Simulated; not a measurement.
# Re3LaB2, PBE: a self-consistent calculation at fixed positions

Program: an electronic-structure code (development build), plane waves with its own PAW datasets. The cell is a known structure type with other elements put in, at an estimated volume. It was generated, and needn't be a real material.

## Input

Lengths are in Å, energies in eV and positions fractional. Keys for the starting density, mixing and convergence are left out.

```yaml
crystal:
  lattice:
    - [5.568802, 0.0, 0.0]
    - [-2.784401, 4.822727, 0.0]
    - [0.0, 0.0, 3.190153]
  atoms:
    - { symbol: Re, position: [0.5, 0.0, 0.5] }
    - { symbol: Re, position: [0.5, 0.5, 0.5] }
    - { symbol: Re, position: [0.0, 0.5, 0.5] }
    - { symbol: La, position: [0.0, 0.0, 0.0] }
    - { symbol: B, position: [0.3333, 0.6667, 0.0] }
    - { symbol: B, position: [0.6666, 0.3333, 0.0] }
kpoints:
  mp_grid: { grid: [4, 4, 6], shift: [0.0, 0.0, 0.5] }
magnetization:
  spin_polarized: false
scf:
  occupations: { method: cold, width: 0.0925 }
  lower_state_search: "off"
hamiltonian:
  pseudopotentials: { kind: paw }
  xc: pbe
basis:
  ecutwfc: 420
```

## Result

- Free energy: -39166.4496 eV per cell, -6527.7416 eV per atom (its zero depends on the PAW datasets)
- Energy extrapolated to zero smearing: -39166.4478 eV per cell
- Valence electrons: 62
- k-points at the start of the run: 21
- Spin: not polarised

Electrons near each atom are the smooth valence density's integral over a sphere (radii in Å: Re 1.40, La 1.40, B 1.15). The spheres may overlap, only waves up to 11 Å⁻¹ are summed, and the values aren't ionic charges.

| Atom | Electrons |
|---|---|
| Re 1 | 13.90 |
| Re 2 | 13.89 |
| Re 3 | 13.89 |
| La 4 | 8.44 |
| B 5 | 3.19 |
| B 6 | 3.19 |

Long-wave Fourier components of the smooth valence density, as its integral over the cell times exp(-iG·r), in electrons:

| h k l | d, Å | Re | Im |
|---|---|---|---|
| 0 1 0 | 4.823 | -6.69 | 0.00 |
| 1 0 0 | 4.823 | -6.69 | 0.00 |
| 1 -1 0 | 4.823 | -6.69 | 0.00 |
| 0 0 1 | 3.190 | -18.7 | 0.00 |
| 1 1 0 | 2.784 | -1.72 | 0.00 |
| 1 -2 0 | 2.784 | -1.72 | 0.00 |
| 2 -1 0 | 2.784 | -1.72 | 0.00 |
| 0 1 1 | 2.661 | 9.16 | 0.00 |
| 0 1 -1 | 2.661 | 9.16 | 0.00 |
| 1 0 1 | 2.661 | 9.16 | 0.00 |
| 1 0 -1 | 2.661 | 9.16 | 0.00 |
| 1 -1 1 | 2.661 | 9.16 | 0.00 |
| 1 -1 -1 | 2.661 | 9.16 | 0.00 |
| 0 2 0 | 2.411 | 20.1 | 0.00 |

This state isn't known to be the ground state.
